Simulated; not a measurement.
# Ti3Ga9, a composed functional: a self-consistent calculation at fixed positions

Program: an electronic-structure code (development build), plane waves with its own PAW datasets. The cell is a slab in vacuum. It was generated, and needn't be a real material.

## Input

Lengths are in Å, energies in eV and positions fractional. Keys for the starting density, mixing and convergence are left out.

```yaml
crystal:
  lattice:
    - [3.975192, 0.0, 0.0]
    - [2.006768, -4.578071, 0.0]
    - [0.0, 0.0, 27.54256608]
  atoms:
    - { symbol: Ti, position: [0.014404, 0.323612, 0.4188941] }
    - { symbol: Ti, position: [0.767633, 0.796605, 0.56047508] }
    - { symbol: Ti, position: [0.52441, 0.175222, 0.69138678] }
    - { symbol: Ga, position: [0.788337, 0.527658, 0.30861322] }
    - { symbol: Ga, position: [0.585843, 0.986343, 0.45834853] }
    - { symbol: Ga, position: [0.481646, 0.33902, 0.59904388] }
    - { symbol: Ga, position: [0.252013, 0.756333, 0.3817874] }
    - { symbol: Ga, position: [0.994752, 0.152344, 0.52115675] }
    - { symbol: Ga, position: [0.966539, 0.520244, 0.65235621] }
    - { symbol: Ga, position: [0.429322, 0.105957, 0.35106379] }
    - { symbol: Ga, position: [0.232301, 0.602081, 0.48672539] }
    - { symbol: Ga, position: [0.114813, 0.903644, 0.63179927] }
kpoints:
  mp_grid: { grid: [5, 4, 1], shift: [0.0, 0.5, 0.0] }
magnetization:
  spin_polarized: false
scf:
  occupations: { method: fermi_dirac, width: 0.0572 }
  lower_state_search: "off"
hamiltonian:
  pseudopotentials: { kind: paw }
  xc: { exchange: { rpw86: 0.41, b88: 0.59 }, correlation: vwn5 }
efield:
  axis: 3
  dipole_correction: true
basis:
  ecutwfc: 420
```

## Result

- Free energy: -42124.9982 eV per cell, -3510.4165 eV per atom (its zero depends on the PAW datasets)
- Energy extrapolated to zero smearing: -42124.9348 eV per cell
- Valence electrons: 153
- k-points at the start of the run: 10
- Spin: not polarised

Electrons near each atom are the smooth valence density's integral over a sphere (radii in Å: Ti 1.40, Ga 1.40). The spheres may overlap, only waves up to 11 Å⁻¹ are summed, and the values aren't ionic charges.

| Atom | Electrons |
|---|---|
| Ti 1 | 10.93 |
| Ti 2 | 10.94 |
| Ti 3 | 10.73 |
| Ga 4 | 11.70 |
| Ga 5 | 12.16 |
| Ga 6 | 12.20 |
| Ga 7 | 12.11 |
| Ga 8 | 12.11 |
| Ga 9 | 12.36 |
| Ga 10 | 12.12 |
| Ga 11 | 12.08 |
| Ga 12 | 12.22 |

Long-wave Fourier components of the smooth valence density, as its integral over the cell times exp(-iG·r), in electrons:

| h k l | d, Å | Re | Im |
|---|---|---|---|
| 0 0 1 | 27.543 | -112 | 3.42 |
| 0 0 2 | 13.771 | 28.4 | -4.21 |
| 0 0 3 | 9.181 | 28.4 | 1.42 |
| 0 0 4 | 6.886 | -26.8 | 3.56 |
| 0 0 5 | 5.508 | -4.69 | -7.64 |
| 0 0 6 | 4.590 | 22.7 | 8.04 |
| 0 1 0 | 4.578 | 1.86 | -4.85 |
| 0 1 1 | 4.516 | 0.41 | 4.11 |
| 0 1 -1 | 4.516 | -10.7 | -1.51 |
| 0 1 2 | 4.344 | 6.84 | 6.52 |
| 0 1 -2 | 4.344 | 12.9 | 2.07 |
| 0 1 3 | 4.097 | -12.0 | -12.7 |
| 0 1 -3 | 4.097 | -4.28 | 4.95 |
| 0 0 7 | 3.935 | -16.1 | -4.65 |

This state isn't known to be the ground state.
